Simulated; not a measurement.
# CrCl2O2H4, r2SCAN +U: a self-consistent calculation at fixed positions

Program: an electronic-structure code (development build), plane waves with its own PAW datasets. The cell is a known structure type with other elements put in, at an estimated volume. It was generated, and needn't be a real material.

## Input

Lengths are in Å, energies in eV and positions fractional. Keys for the starting density, mixing and convergence are left out.

```yaml
crystal:
  lattice:
    - [3.640303, 4.201793, 0.0]
    - [3.640303, -4.201793, 0.0]
    - [0.53384, 0.0, -3.538208]
  atoms:
    - { symbol: Cr, position: [0.0, 0.0, 0.0] }
    - { symbol: Cl, position: [0.23723, 0.23723, 0.4412] }
    - { symbol: Cl, position: [0.76277, 0.76277, 0.5588] }
    - { symbol: O, position: [0.2342, 0.7658, 0.0] }
    - { symbol: O, position: [0.7658, 0.2342, 0.0] }
    - { symbol: H, position: [0.40955, 0.80195, 0.977] }
    - { symbol: H, position: [0.19805, 0.59045, 0.023] }
    - { symbol: H, position: [0.59045, 0.19805, 0.023] }
    - { symbol: H, position: [0.80195, 0.40955, 0.977] }
kpoints:
  mp_grid: { grid: [4, 4, 5], shift: [0.0, 0.0, 0.5] }
magnetization:
  spin_polarized: true
scf:
  occupations: { method: fermi_dirac }
hamiltonian:
  pseudopotentials: { kind: paw }
  xc: r2scan
  hubbard:
    projectors: all-electron-ortho-atomic
    sites: [{ species: Cr, l: d, u: 4.07, j: 0.45 }]
    double_counting: amf
basis:
  ecutwfc: 500
```

## Result

- Free energy: -6758.2749 eV per cell, -750.9194 eV per atom (its zero depends on the PAW datasets)
- Energy extrapolated to zero smearing: -6758.2749 eV per cell
- Valence electrons: 44
- k-points at the start of the run: 42 (the crystal's symmetry wasn't imposed)
- Spin: collinear, with every site's spin moment under 0.01 μB

Electrons near each atom are the smooth valence density's integral over a sphere (radii in Å: Cr 1.40, Cl 1.28, O 0.95, H 0.66). The spheres may overlap, only waves up to 11 Å⁻¹ are summed, and the values aren't ionic charges.

| Atom | Electrons |
|---|---|
| Cr 1 | 13.41 |
| Cl 2 | 6.31 |
| Cl 3 | 6.31 |
| O 4 | 6.09 |
| O 5 | 6.09 |
| H 6 | 1.06 |
| H 7 | 1.06 |
| H 8 | 1.06 |
| H 9 | 1.06 |

Eigenvalues of the Hubbard occupation matrices (spin up; spin down):

- Cr 1 3d: 0.04 0.09 0.17 0.99 0.99; 0.04 0.09 0.17 0.99 0.99

Long-wave Fourier components of the smooth valence density, as the integral over the cell of the density times exp(-iG·r), in electrons:

| h k l | d, Å | Re | Im |
|---|---|---|---|
| 0 1 0 | 5.467 | 13.3 | 0.00 |
| 1 0 0 | 5.467 | 13.3 | 0.00 |
| 1 -1 0 | 4.202 | 8.71 | 0.00 |
| 1 1 0 | 3.600 | 12.3 | 0.00 |
| 0 0 1 | 3.538 | 14.0 | 0.00 |
| 0 1 1 | 3.137 | 6.64 | 0.00 |
| 1 0 1 | 3.137 | 6.64 | 0.00 |
| 0 1 -1 | 2.828 | 11.3 | 0.00 |
| 1 0 -1 | 2.828 | 11.3 | 0.00 |
| 1 1 1 | 2.736 | 23.3 | 0.00 |
| 0 2 0 | 2.734 | -6.06 | 0.00 |
| 2 0 0 | 2.734 | -6.06 | 0.00 |
| 1 -1 1 | 2.707 | -6.37 | 0.00 |
| 1 -1 -1 | 2.707 | -6.37 | 0.00 |

This state isn't known to be the ground state.
